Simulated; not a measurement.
# Lu2Cl2O4H4, a composed functional: a self-consistent calculation at fixed positions

Program: an electronic-structure code (development build), plane waves with its own PAW datasets. The cell is a crystal's, with a point defect. It was generated, and needn't be a real material.

## Input

Lengths are in Å, energies in eV and positions fractional. Keys for the starting density, mixing and convergence are left out.

```yaml
crystal:
  lattice:
    - [6.115839, -0.028717, -0.04846]
    - [-0.016315, 3.5258, -0.041637]
    - [-1.717399, -0.067196, 6.441327]
  atoms:
    - { symbol: Lu, position: [0.276185, 0.268791, 0.100874] }
    - { symbol: Lu, position: [0.725911, 0.759973, 0.892661] }
    - { symbol: Cl, position: [0.233514, 0.750245, 0.419558] }
    - { symbol: Cl, position: [0.780784, 0.254957, 0.589589] }
    - { symbol: O, position: [0.117797, 0.751085, 0.916656] }
    - { symbol: O, position: [0.893274, 0.24926, 0.091346] }
    - { symbol: O, position: [0.126222, 0.74104, 0.763224] }
    - { symbol: H, position: [0.88057, 0.255726, 0.243336] }
    - { symbol: H, position: [0.552252, 0.751394, 0.156814] }
    - { symbol: O, position: [0.443949, 0.238083, 0.827941] }
    - { symbol: H, position: [0.640226, 0.750941, 0.297983] }
    - { symbol: H, position: [0.33915, 0.254196, 0.702397] }
kpoints:
  mp_grid: { grid: [3, 5, 3], shift: [0.5, 0.0, 0.0] }
magnetization:
  spin_polarized: false
scf:
  occupations: { method: fermi_dirac }
  lower_state_search: "off"
hamiltonian:
  pseudopotentials: { kind: paw }
  xc: { exchange: r2scan, correlation: pbe }
basis:
  ecutwfc: 500
```

## Result

- Free energy: -33991.0882 eV per cell, -2832.5907 eV per atom (its zero depends on the PAW datasets)
- Energy extrapolated to zero smearing: -33991.0704 eV per cell
- Valence electrons: 92
- k-points at the start of the run: 23
- Spin: not polarised

Electrons near each atom are the smooth valence density's integral over a sphere (radii in Å: Lu 1.40, Cl 1.28, O 0.95, H 0.66). The spheres may overlap, only waves up to 11 Å⁻¹ are summed, and the values aren't ionic charges.

| Atom | Electrons |
|---|---|
| Lu 1 | 22.99 |
| Lu 2 | 22.82 |
| Cl 3 | 6.28 |
| Cl 4 | 6.28 |
| O 5 | 6.96 |
| O 6 | 5.89 |
| O 7 | 6.89 |
| H 8 | 0.88 |
| H 9 | 0.72 |
| O 10 | 5.96 |
| H 11 | 0.60 |
| H 12 | 1.20 |

Long-wave Fourier components of the smooth valence density, as its integral over the cell times exp(-iG·r), in electrons:

| h k l | d, Å | Re | Im |
|---|---|---|---|
| 0 0 1 | 6.426 | 37.8 | 9.79 |
| 1 0 0 | 5.896 | 0.75 | -5.53 |
| 1 0 -1 | 5.066 | 18.1 | -0.99 |
| 1 0 1 | 3.864 | -19.6 | -2.11 |
| 0 1 0 | 3.525 | -1.03 | 0.10 |
| 0 0 2 | 3.213 | 8.39 | 3.55 |
| 1 0 -2 | 3.201 | 22.5 | 5.07 |
| 0 1 -1 | 3.122 | 20.7 | -3.92 |
| 0 1 1 | 3.060 | -21.6 | -0.10 |
| 1 -1 0 | 3.046 | 19.9 | -2.82 |
| 1 1 0 | 3.006 | -20.5 | 8.81 |
| 2 0 -1 | 2.998 | -28.0 | -0.55 |
| 2 0 0 | 2.948 | -34.0 | -0.38 |
| 1 1 -1 | 2.901 | -20.0 | 4.23 |

This state isn't known to be the ground state.
